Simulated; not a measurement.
# ZrAs2Ni2O8, r2SCAN: a self-consistent calculation at fixed positions

Program: an electronic-structure code (development build), plane waves with its own PAW datasets. The cell is a known structure type with other elements put in, at an estimated volume. It was generated, and needn't be a real material.

## Input

Lengths are in Å, energies in eV and positions fractional. Keys for the starting density, mixing and convergence are left out.

```yaml
crystal:
  lattice:
    - [4.77977146, 0.0, 0.0]
    - [-2.38988573, 4.13940713, 0.0]
    - [-2.38988573, 1.37980238, 7.60703703]
  atoms:
    - { symbol: Zr, position: [0.0, 0.0, 0.0] }
    - { symbol: As, position: [0.427, 0.573, 0.281] }
    - { symbol: As, position: [0.573, 0.427, 0.719] }
    - { symbol: Ni, position: [0.167, 0.833, 0.501] }
    - { symbol: Ni, position: [0.833, 0.167, 0.499] }
    - { symbol: O, position: [0.355, 0.645, 0.065] }
    - { symbol: O, position: [0.645, 0.355, 0.935] }
    - { symbol: O, position: [0.441, 0.215, 0.339] }
    - { symbol: O, position: [0.785, 0.887, 0.339] }
    - { symbol: O, position: [0.113, 0.559, 0.339] }
    - { symbol: O, position: [0.559, 0.785, 0.661] }
    - { symbol: O, position: [0.215, 0.113, 0.661] }
    - { symbol: O, position: [0.887, 0.441, 0.661] }
kpoints:
  mp_grid: { grid: [5, 5, 3], shift: [0.5, 0.5, 0.5] }
magnetization:
  spin_polarized: false
scf:
  occupations: { method: fermi_dirac }
  lower_state_search: "off"
hamiltonian:
  pseudopotentials: { kind: paw }
  xc: r2scan
basis:
  ecutwfc: 500
```

## Result

- Free energy: -30155.5632 eV per cell, -2319.6587 eV per atom (its zero depends on the PAW datasets)
- Energy extrapolated to zero smearing: -30155.3261 eV per cell
- Valence electrons: 126
- k-points at the start of the run: 38
- Spin: not polarised

Electrons near each atom are the smooth valence density's integral over a sphere (radii in Å: Zr 1.40, As 1.40, Ni 1.38, O 0.95). The spheres may overlap, only waves up to 11 Å⁻¹ are summed, and the values aren't ionic charges.

| Atom | Electrons |
|---|---|
| Zr 1 | 9.48 |
| As 2 | 17.33 |
| As 3 | 17.33 |
| Ni 4 | 18.13 |
| Ni 5 | 18.13 |
| O 6 | 5.81 |
| O 7 | 5.81 |
| O 8 | 5.87 |
| O 9 | 5.87 |
| O 10 | 5.87 |
| O 11 | 5.87 |
| O 12 | 5.87 |
| O 13 | 5.87 |

Long-wave Fourier components of the smooth valence density, as its integral over the cell times exp(-iG·r), in electrons:

| h k l | d, Å | Re | Im |
|---|---|---|---|
| 0 0 1 | 7.607 | -36.8 | 0.00 |
| 0 1 0 | 4.073 | -3.74 | 0.00 |
| 1 0 0 | 4.073 | -3.74 | 0.00 |
| 1 -1 -1 | 4.073 | -3.74 | 0.00 |
| 1 0 -1 | 3.891 | 3.40 | 0.00 |
| 0 1 1 | 3.891 | 3.40 | 0.00 |
| 1 -1 0 | 3.891 | 3.40 | 0.00 |
| 0 0 2 | 3.804 | 9.98 | 0.00 |
| 1 0 1 | 3.350 | -21.9 | 0.00 |
| 1 -1 -2 | 3.350 | -21.9 | 0.00 |
| 0 1 -1 | 3.350 | -21.9 | 0.00 |
| 0 1 2 | 3.066 | 33.9 | 0.00 |
| 1 0 -2 | 3.066 | 33.9 | 0.00 |
| 1 -1 1 | 3.066 | 33.9 | 0.00 |

This state isn't known to be the ground state.
